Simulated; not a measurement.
# I16Be8V, a composed functional: a self-consistent calculation at fixed positions

Program: an electronic-structure code (development build), plane waves with its own PAW datasets. The cell is a crystal's, with a point defect. It was generated, and needn't be a real material.

## Input

Lengths are in Å, energies in eV and positions fractional. Keys for the starting density, mixing and convergence are left out.

```yaml
crystal:
  lattice:
    - [-3.077513, -5.952165, 9.150502]
    - [9.229517, -5.666649, -2.87272]
    - [3.066754, 5.656802, 2.861979]
  atoms:
    - { symbol: I, position: [0.445088, 0.049412, 0.731422] }
    - { symbol: I, position: [0.426898, 0.547157, 0.212326] }
    - { symbol: I, position: [0.936617, 0.044406, 0.221477] }
    - { symbol: I, position: [0.935465, 0.554414, 0.725182] }
    - { symbol: I, position: [0.06005, 0.447942, 0.248973] }
    - { symbol: I, position: [0.056507, 0.941925, 0.775828] }
    - { symbol: I, position: [0.539186, 0.442404, 0.761893] }
    - { symbol: I, position: [0.553724, 0.953742, 0.307945] }
    - { symbol: I, position: [0.32255, 0.179527, 0.25275] }
    - { symbol: I, position: [0.315484, 0.675949, 0.740996] }
    - { symbol: I, position: [0.815742, 0.15692, 0.744202] }
    - { symbol: I, position: [0.803597, 0.67676, 0.252746] }
    - { symbol: I, position: [0.19114, 0.3357, 0.775829] }
    - { symbol: I, position: [0.192099, 0.82753, 0.263894] }
    - { symbol: I, position: [0.680931, 0.328525, 0.238809] }
    - { symbol: I, position: [0.693027, 0.832521, 0.736135] }
    - { symbol: Be, position: [0.128796, 0.01063, 0.158382] }
    - { symbol: Be, position: [0.118567, 0.492694, 0.578868] }
    - { symbol: Be, position: [0.618504, 0.993292, 0.602344] }
    - { symbol: Be, position: [0.621979, 0.492683, 0.157046] }
    - { symbol: Be, position: [0.36483, 0.998977, 0.376639] }
    - { symbol: Be, position: [0.382084, 0.504669, 0.885005] }
    - { symbol: Be, position: [0.87914, 0.003668, 0.874619] }
    - { symbol: Be, position: [0.878164, 0.507292, 0.371684] }
    - { symbol: V, position: [0.823227, 0.419479, 0.972923] }
kpoints:
  mp_grid: { grid: [2, 2, 3], shift: [0.0, 0.0, 0.5] }
magnetization:
  spin_polarized: false
scf:
  occupations: { method: fermi_dirac }
  lower_state_search: "off"
hamiltonian:
  pseudopotentials: { kind: paw }
  xc: { exchange: r2scan, correlation: pbe }
basis:
  ecutwfc: 500
```

## Result

- Free energy: -124114.4763 eV per cell, -4964.5791 eV per atom (its zero depends on the PAW datasets)
- Energy extrapolated to zero smearing: -124114.3757 eV per cell
- Valence electrons: 301
- k-points at the start of the run: 8
- Spin: not polarised

Electrons near each atom are the smooth valence density's integral over a sphere (radii in Å: I 1.40, Be 1.31, V 1.40). The spheres may overlap, only waves up to 11 Å⁻¹ are summed, and the values aren't ionic charges.

| Atom | Electrons |
|---|---|
| I 1 | 15.17 |
| I 2 | 15.22 |
| I 3 | 15.19 |
| I 4 | 15.16 |
| I 5 | 15.20 |
| I 6 | 15.15 |
| I 7 | 15.18 |
| I 8 | 15.34 |
| I 9 | 15.14 |
| I 10 | 15.13 |
| I 11 | 15.21 |
| I 12 | 15.14 |
| I 13 | 15.14 |
| I 14 | 15.16 |
| I 15 | 15.22 |
| I 16 | 15.18 |
| Be 17 | 1.65 |
| Be 18 | 1.70 |
| Be 19 | 2.36 |
| Be 20 | 1.88 |
| Be 21 | 1.89 |
| Be 22 | 2.08 |
| Be 23 | 2.06 |
| Be 24 | 1.82 |
| V 25 | 11.83 |

Long-wave Fourier components of the smooth valence density, as its integral over the cell times exp(-iG·r), in electrons:

| h k l | d, Å | Re | Im |
|---|---|---|---|
| 1 0 0 | 10.851 | 2.20 | 9.07 |
| 0 1 0 | 10.842 | -9.46 | -4.81 |
| 1 -1 0 | 8.597 | -7.93 | -4.74 |
| 1 1 0 | 6.990 | 0.22 | -2.02 |
| 0 0 1 | 6.752 | 10.1 | 2.22 |
| 1 0 -1 | 6.483 | 13.3 | 4.98 |
| 0 1 -1 | 6.306 | -15.7 | -13.2 |
| 1 1 -1 | 5.728 | 32.6 | -10.3 |
| 2 0 0 | 5.426 | -2.52 | 16.9 |
| 0 2 0 | 5.421 | 45.1 | 13.6 |
| 1 -1 -1 | 5.413 | 32.3 | -4.27 |
| 2 -1 0 | 5.304 | 3.44 | -6.48 |
| 1 -2 0 | 5.301 | 8.12 | 2.38 |
| 0 1 1 | 5.290 | -17.7 | -10.7 |

This state isn't known to be the ground state.
